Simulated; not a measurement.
# Ga3Ni5, r2SCAN: a self-consistent calculation at fixed positions

Program: an electronic-structure code (development build), plane waves with its own PAW datasets. The cell is strained, with displaced atoms. It was generated, and needn't be a real material.

## Input

Lengths are in Å, energies in eV and positions fractional. Keys for the starting density, mixing and convergence are left out.

```yaml
crystal:
  lattice:
    - [3.633078, 3.22646, -0.001649]
    - [3.632064, -3.225324, 0.00888]
    - [-0.00362, 0.005907, -3.652475]
  atoms:
    - { symbol: Ga, position: [0.263686, 0.255527, 0.477701] }
    - { symbol: Ga, position: [0.741059, 0.748255, 0.51933] }
    - { symbol: Ga, position: [0.013362, 0.97851, 0.992514] }
    - { symbol: Ni, position: [0.224972, 0.778316, 0.471872] }
    - { symbol: Ni, position: [0.768014, 0.243257, 0.495366] }
    - { symbol: Ni, position: [0.471877, 0.50267, 0.997077] }
    - { symbol: Ni, position: [0.4958, 0.013728, 0.994751] }
    - { symbol: Ni, position: [0.003681, 0.486162, 0.00036] }
kpoints:
  mp_grid: { grid: [4, 4, 5], shift: [0.0, 0.0, 0.0] }
magnetization:
  spin_polarized: false
scf:
  occupations: { method: gaussian, width: 0.0937 }
  lower_state_search: "off"
hamiltonian:
  pseudopotentials: { kind: paw }
  xc: r2scan
basis:
  ecutwfc: 500
```

## Result

- Free energy: -40599.2311 eV per cell, -5074.9039 eV per atom (its zero depends on the PAW datasets)
- Energy extrapolated to zero smearing: -40599.2210 eV per cell
- Valence electrons: 129
- k-points at the start of the run: 42
- Spin: not polarised

Electrons near each atom are the smooth valence density's integral over a sphere (radii in Å: Ga 1.40, Ni 1.38). The spheres may overlap, only waves up to 11 Å⁻¹ are summed, and the values aren't ionic charges.

| Atom | Electrons |
|---|---|
| Ga 1 | 12.85 |
| Ga 2 | 12.71 |
| Ga 3 | 12.93 |
| Ni 4 | 18.35 |
| Ni 5 | 18.19 |
| Ni 6 | 18.16 |
| Ni 7 | 18.27 |
| Ni 8 | 18.27 |

Long-wave Fourier components of the smooth valence density, as its integral over the cell times exp(-iG·r), in electrons:

| h k l | d, Å | Re | Im |
|---|---|---|---|
| 1 0 0 | 4.825 | -2.02 | -4.43 |
| 0 1 0 | 4.823 | -2.07 | -1.26 |
| 0 0 1 | 3.652 | 5.23 | -2.04 |
| 1 1 0 | 3.633 | 4.74 | 1.99 |
| 1 -1 0 | 3.226 | -13.4 | -1.92 |
| 0 1 -1 | 2.917 | -6.72 | -0.77 |
| 1 0 1 | 2.914 | -10.9 | -4.79 |
| 1 0 -1 | 2.911 | -2.48 | -3.44 |
| 0 1 1 | 2.907 | -7.56 | -0.29 |
| 1 1 -1 | 2.578 | -13.0 | 5.31 |
| 1 1 1 | 2.573 | -12.9 | 0.89 |
| 1 -1 1 | 2.422 | 2.31 | 5.10 |
| 1 -1 -1 | 2.414 | 3.65 | 0.24 |
| 2 0 0 | 2.412 | 4.29 | 2.36 |

This state isn't known to be the ground state.
